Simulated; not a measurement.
# FeO2H2, r2SCAN: a self-consistent calculation at fixed positions

Program: an electronic-structure code (development build), plane waves with its own PAW datasets. The system is an isolated atom, molecule or cluster in a periodic box.

## Input

Lengths are in Å, energies in eV and positions fractional. Keys for the starting density, mixing and convergence are left out.

```yaml
crystal:
  lattice:
    - [11.430729, 0.0, 0.0]
    - [0.0, 13.617377, 0.0]
    - [0.0, 0.0, 10.804044]
  atoms:
    - { symbol: Fe, position: [0.542858446, 0.480197701, 0.508974737] }
    - { symbol: O, position: [0.496405086, 0.352265514, 0.457614998] }
    - { symbol: H, position: [0.412530728, 0.346287471, 0.436459417] }
    - { symbol: O, position: [0.587469272, 0.605422526, 0.560528733] }
    - { symbol: H, position: [0.529022848, 0.653712529, 0.563540583] }
kpoints:
  mp_grid: { grid: [1, 1, 1], shift: [0.0, 0.0, 0.0] }
magnetization:
  spin_polarized: false
scf:
  occupations: { method: fermi_dirac, width: 0.0367 }
  lower_state_search: "off"
hamiltonian:
  pseudopotentials: { kind: paw }
  xc: r2scan
basis:
  ecutwfc: 500
```

## Result

- Free energy: -5649.1048 eV per cell, -1129.8210 eV per atom (its zero depends on the PAW datasets)
- Energy extrapolated to zero smearing: -5649.1046 eV per cell
- Valence electrons: 30
- k-points at the start of the run: 1
- Spin: not polarised

Electrons near each atom are the smooth valence density's integral over a sphere (radii in Å: Fe 1.40, O 0.95, H 0.66). The spheres may overlap, only waves up to 11 Å⁻¹ are summed, and the values aren't ionic charges.

| Atom | Electrons |
|---|---|
| Fe 1 | 15.46 |
| O 2 | 5.76 |
| H 3 | 1.00 |
| O 4 | 5.82 |
| H 5 | 1.13 |

Long-wave Fourier components of the smooth valence density, as its integral over the cell times exp(-iG·r), in electrons:

| h k l | d, Å | Re | Im |
|---|---|---|---|
| 0 1 0 | 13.617 | -24.8 | -3.09 |
| 1 0 0 | 11.431 | -27.7 | 6.95 |
| 0 0 1 | 10.804 | -28.3 | 1.52 |
| 1 1 0 | 8.755 | 20.8 | -2.77 |
| 1 -1 0 | 8.755 | 24.9 | -9.70 |
| 0 1 1 | 8.464 | 20.4 | 1.43 |
| 0 1 -1 | 8.464 | 26.5 | 4.74 |
| 1 0 1 | 7.852 | 24.5 | -7.67 |
| 1 0 -1 | 7.852 | 27.7 | -5.37 |
| 0 2 0 | 6.809 | 13.3 | 3.44 |
| 1 1 1 | 6.802 | -15.9 | 3.20 |
| 1 1 -1 | 6.802 | -23.8 | 1.74 |
| 1 -1 1 | 6.802 | -25.0 | 11.3 |
| 1 -1 -1 | 6.802 | -22.0 | 7.32 |

This state isn't known to be the ground state.
